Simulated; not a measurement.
# Mg4Ni4Ge4, BLYP with spin-orbit coupling: a self-consistent calculation at fixed positions

Program: an electronic-structure code (development build), plane waves with its own PAW datasets. The cell matches entry 4335168 of the Crystallography Open Database, at 0.972 times its volume per atom.

## Input

Lengths are in Å, energies in eV and positions fractional. Keys for the starting density, mixing and convergence are left out.

```yaml
crystal:
  lattice:
    - [6.412839, 0.0, 0.0]
    - [0.0, 4.033033, 0.0]
    - [0.0, 0.0, 6.876831]
  atoms:
    - { symbol: Mg, position: [0.00194, 0.25, 0.68763] }
    - { symbol: Mg, position: [0.49806, 0.75, 0.18763] }
    - { symbol: Mg, position: [0.50194, 0.25, 0.81237] }
    - { symbol: Mg, position: [0.99806, 0.75, 0.31237] }
    - { symbol: Ni, position: [0.34605, 0.25, 0.44589] }
    - { symbol: Ni, position: [0.15395, 0.75, 0.94589] }
    - { symbol: Ni, position: [0.84605, 0.25, 0.05411] }
    - { symbol: Ni, position: [0.65395, 0.75, 0.55411] }
    - { symbol: Ge, position: [0.21043, 0.25, 0.11862] }
    - { symbol: Ge, position: [0.28957, 0.75, 0.61862] }
    - { symbol: Ge, position: [0.71043, 0.25, 0.38138] }
    - { symbol: Ge, position: [0.78957, 0.75, 0.88138] }
kpoints:
  mp_grid: { grid: [3, 5, 3], shift: [0.0, 0.0, 0.0] }
magnetization:
  noncollinear: true
  spin_orbit: true
scf:
  occupations: { method: cold, width: 0.1877 }
hamiltonian:
  pseudopotentials: { kind: paw_fr }
  xc: blyp
basis:
  ecutwfc: 420
```

## Result

- Free energy: -48326.5189 eV per cell, -4027.2099 eV per atom (its zero depends on the PAW datasets)
- Energy extrapolated to zero smearing: -48326.5181 eV per cell
- Valence electrons: 168
- k-points at the start of the run: 12
- Spin: spinor wavefunctions, with every site's spin moment under 0.01 μB

Electrons near each atom are the smooth valence density's integral over a sphere (radii in Å: Mg 1.40, Ni 1.38, Ge 1.40). The spheres may overlap, only waves up to 11 Å⁻¹ are summed, and the values aren't ionic charges.

| Atom | Electrons |
|---|---|
| Mg 1 | 9.02 |
| Mg 2 | 9.02 |
| Mg 3 | 9.02 |
| Mg 4 | 9.02 |
| Ni 5 | 17.91 |
| Ni 6 | 17.91 |
| Ni 7 | 17.91 |
| Ni 8 | 17.91 |
| Ge 9 | 13.31 |
| Ge 10 | 13.31 |
| Ge 11 | 13.31 |
| Ge 12 | 13.31 |

Long-wave Fourier components of the smooth valence density, as its integral over the cell times exp(-iG·r), in electrons:

| h k l | d, Å | Re | Im |
|---|---|---|---|
| 1 0 1 | 4.690 | 29.8 | 0.00 |
| 1 0 -1 | 4.690 | 29.8 | 0.00 |
| 0 1 1 | 3.479 | -20.1 | 0.00 |
| 0 1 -1 | 3.479 | 20.1 | 0.00 |
| 0 0 2 | 3.438 | 27.2 | 0.00 |
| 2 0 0 | 3.206 | -26.5 | 0.00 |
| 1 1 1 | 3.058 | 15.0 | 0.00 |
| 1 1 -1 | 3.058 | 15.0 | 0.00 |
| 1 -1 1 | 3.058 | -15.0 | 0.00 |
| 1 -1 -1 | 3.058 | -15.0 | 0.00 |
| 1 0 2 | 3.030 | -9.62 | 0.00 |
| 1 0 -2 | 3.030 | 9.62 | 0.00 |
| 2 0 1 | 2.906 | 5.09 | 0.00 |
| 2 0 -1 | 2.906 | -5.09 | 0.00 |

This state isn't known to be the ground state.
